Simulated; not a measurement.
# La2Au2Ge2, PBE0: a self-consistent calculation at fixed positions

Program: an electronic-structure code (development build), plane waves with its own PAW datasets. The cell is strained, with displaced atoms. It was generated, and needn't be a real material.

## Input

Lengths are in Å, energies in eV and positions fractional. Keys for the starting density, mixing and convergence are left out.

```yaml
crystal:
  lattice:
    - [4.370651, -0.0414, -0.084377]
    - [-2.221179, 3.791902, 0.005053]
    - [-0.154316, -0.078424, 8.124446]
  atoms:
    - { symbol: La, position: [0.979843, 0.014424, 0.041424] }
    - { symbol: La, position: [0.961257, 0.014668, 0.516784] }
    - { symbol: Au, position: [0.288752, 0.637522, 0.279934] }
    - { symbol: Au, position: [0.586675, 0.276029, 0.756256] }
    - { symbol: Ge, position: [0.432761, 0.704872, 0.779937] }
    - { symbol: Ge, position: [0.769962, 0.340996, 0.238756] }
kpoints:
  mp_grid: { grid: [3, 3, 1], shift: [0, 0, 0] }
magnetization:
  spin_polarized: false
scf:
  occupations: { method: gaussian, width: 0.0354 }
hamiltonian:
  pseudopotentials: { kind: paw }
  xc: pbe0
basis:
  ecutwfc: 420
```

## Result

The hybrid ran on the mesh above. Its free energy and density were then corrected to a 5×5×3 mesh, by adding the change that a PBE run showed between the two meshes.

- Free energy: -47397.8900 eV per cell, -7899.6483 eV per atom (its zero depends on the PAW datasets)
- Valence electrons: 88
- k-points at the start of the run: 5
- Spin: not polarised

Electrons near each atom are the smooth valence density's integral over a sphere (radii in Å: La 1.40, Au 1.40, Ge 1.40). The spheres may overlap, only waves up to 11 Å⁻¹ are summed, and the values aren't ionic charges.

| Atom | Electrons |
|---|---|
| La 1 | 8.30 |
| La 2 | 8.19 |
| Au 3 | 18.49 |
| Au 4 | 18.22 |
| Ge 5 | 13.51 |
| Ge 6 | 14.23 |

Long-wave Fourier components of the smooth valence density, as the integral over the cell of the density times exp(-iG·r), in electrons:

| h k l | d, Å | Re | Im |
|---|---|---|---|
| 0 0 1 | 8.119 | 0.55 | -1.31 |
| 0 0 2 | 4.059 | -38.3 | 4.66 |
| 1 -1 0 | 3.812 | -14.0 | 7.65 |
| 0 1 0 | 3.770 | -9.22 | -2.88 |
| 1 0 0 | 3.748 | -12.9 | 2.16 |
| 1 -1 -1 | 3.482 | -7.77 | -11.4 |
| 1 0 -1 | 3.460 | 3.05 | 21.6 |
| 0 1 -1 | 3.446 | -3.45 | -9.35 |
| 1 -1 1 | 3.420 | 8.22 | 8.42 |
| 0 1 1 | 3.393 | 4.17 | 7.13 |
| 1 0 1 | 3.348 | -5.92 | -17.2 |
| 1 0 -2 | 2.815 | 18.3 | 7.26 |
| 1 -1 -2 | 2.812 | 31.6 | 3.36 |
| 0 1 -2 | 2.791 | 28.9 | 7.37 |

This state isn't known to be the ground state.
